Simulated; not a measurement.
# Ca3Li3Pb3, PBE: a self-consistent calculation at fixed positions

Program: an electronic-structure code (development build), plane waves with its own PAW datasets. The cell is strained, with displaced atoms. It was generated, and needn't be a real material.

## Input

Lengths are in Å, energies in eV and positions fractional. Keys for the starting density, mixing and convergence are left out.

```yaml
crystal:
  lattice:
    - [2.48984, 4.42323, 0.037803]
    - [-2.426753, 4.386807, 0.060277]
    - [-0.050069, 0.126155, 10.861768]
  atoms:
    - { symbol: Ca, position: [0.996396, 0.017499, 0.331449] }
    - { symbol: Ca, position: [0.026314, 0.97818, 0.665807] }
    - { symbol: Ca, position: [0.986555, 0.005062, 0.01053] }
    - { symbol: Li, position: [0.659417, 0.672098, 0.200278] }
    - { symbol: Li, position: [0.65484, 0.678718, 0.793735] }
    - { symbol: Li, position: [0.359222, 0.334524, 0.494948] }
    - { symbol: Pb, position: [0.341468, 0.33939, 0.160155] }
    - { symbol: Pb, position: [0.316441, 0.342561, 0.844762] }
    - { symbol: Pb, position: [0.674734, 0.641516, 0.503854] }
kpoints:
  mp_grid: { grid: [4, 4, 2], shift: [0.5, 0.5, 0.5] }
magnetization:
  spin_polarized: false
scf:
  occupations: { method: fermi_dirac }
  lower_state_search: "off"
hamiltonian:
  pseudopotentials: { kind: paw }
  xc: pbe
basis:
  ecutwfc: 420
```

## Result

- Free energy: -41788.0818 eV per cell, -4643.1202 eV per atom (its zero depends on the PAW datasets)
- Energy extrapolated to zero smearing: -41788.0214 eV per cell
- Valence electrons: 81
- k-points at the start of the run: 16
- Spin: not polarised

Electrons near each atom are the smooth valence density's integral over a sphere (radii in Å: Ca 1.40, Li 1.40, Pb 1.40). The spheres may overlap, only waves up to 11 Å⁻¹ are summed, and the values aren't ionic charges.

| Atom | Electrons |
|---|---|
| Ca 1 | 8.41 |
| Ca 2 | 8.41 |
| Ca 3 | 8.40 |
| Li 4 | 2.65 |
| Li 5 | 2.64 |
| Li 6 | 2.64 |
| Pb 7 | 12.14 |
| Pb 8 | 12.10 |
| Pb 9 | 12.15 |

Long-wave Fourier components of the smooth valence density, as its integral over the cell times exp(-iG·r), in electrons:

| h k l | d, Å | Re | Im |
|---|---|---|---|
| 0 0 1 | 10.859 | 0.10 | -0.66 |
| 0 0 2 | 5.430 | 0.49 | -1.47 |
| 1 1 0 | 4.404 | 4.59 | 6.24 |
| 1 0 0 | 4.320 | 3.18 | -7.10 |
| 0 1 0 | 4.266 | 0.82 | -7.03 |
| 1 1 1 | 4.114 | -0.40 | 14.6 |
| 1 1 -1 | 4.049 | -1.69 | 17.4 |
| 1 0 1 | 4.018 | 1.49 | -13.7 |
| 1 0 -1 | 4.010 | -1.22 | -14.6 |
| 0 1 1 | 3.997 | -1.03 | -14.4 |
| 0 1 -1 | 3.945 | 2.97 | -13.0 |
| 0 0 3 | 3.620 | -12.8 | 0.17 |
| 1 1 2 | 3.459 | 0.74 | -10.3 |
| 0 1 2 | 3.386 | 0.60 | 6.48 |

This state isn't known to be the ground state.
